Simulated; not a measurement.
# SrIPb, PBE: a self-consistent calculation at fixed positions

Program: an electronic-structure code (development build), plane waves with its own PAW datasets. The cell is a known structure type with other elements put in, then strained and with its atoms displaced. It was generated, and needn't be a real material.

## Input

Lengths are in Å, energies in eV and positions fractional. Keys for the starting density, mixing and convergence are left out.

```yaml
crystal:
  lattice:
    - [4.323561, -0.003206, -0.088576]
    - [-2.164557, 3.780912, 0.039102]
    - [-0.139305, -0.009418, 6.879661]
  atoms:
    - { symbol: Sr, position: [0.621558, 0.225847, 0.427396] }
    - { symbol: I, position: [0.302273, 0.690964, 0.697162] }
    - { symbol: Pb, position: [0.917925, 0.934333, 0.015555] }
kpoints:
  mp_grid: { grid: [5, 5, 3], shift: [0.0, 0.0, 0.5] }
magnetization:
  spin_polarized: false
scf:
  occupations: { method: fermi_dirac, width: 0.0187 }
  lower_state_search: "off"
hamiltonian:
  pseudopotentials: { kind: paw }
  xc: pbe
basis:
  ecutwfc: 420
```

## Result

- Free energy: -22964.0772 eV per cell, -7654.6924 eV per atom (its zero depends on the PAW datasets)
- Energy extrapolated to zero smearing: -22964.0747 eV per cell
- Valence electrons: 41
- k-points at the start of the run: 38
- Spin: not polarised

Electrons near each atom are the smooth valence density's integral over a sphere (radii in Å: Sr 1.40, I 1.40, Pb 1.40). The spheres may overlap, only waves up to 11 Å⁻¹ are summed, and the values aren't ionic charges.

| Atom | Electrons |
|---|---|
| Sr 1 | 8.10 |
| I 2 | 15.23 |
| Pb 3 | 11.94 |

Long-wave Fourier components of the smooth valence density, as its integral over the cell times exp(-iG·r), in electrons:

| h k l | d, Å | Re | Im |
|---|---|---|---|
| 0 0 1 | 6.875 | -0.19 | 9.44 |
| 0 1 0 | 3.779 | 4.92 | 9.16 |
| 1 -1 0 | 3.754 | -4.70 | 5.11 |
| 1 0 0 | 3.749 | -0.10 | -2.83 |
| 0 0 2 | 3.438 | 2.69 | -4.46 |
| 1 0 -1 | 3.343 | -0.17 | 6.69 |
| 1 -1 -1 | 3.343 | 22.7 | 8.35 |
| 0 1 -1 | 3.316 | 19.6 | 9.21 |
| 0 1 1 | 3.308 | -3.49 | -0.38 |
| 1 -1 1 | 3.249 | 6.49 | -5.56 |
| 1 0 1 | 3.242 | 23.0 | 1.81 |
| 1 0 -2 | 2.581 | 12.5 | 12.5 |
| 1 -1 -2 | 2.579 | 3.97 | -5.94 |
| 0 1 -2 | 2.547 | -0.08 | -7.51 |

This state isn't known to be the ground state.
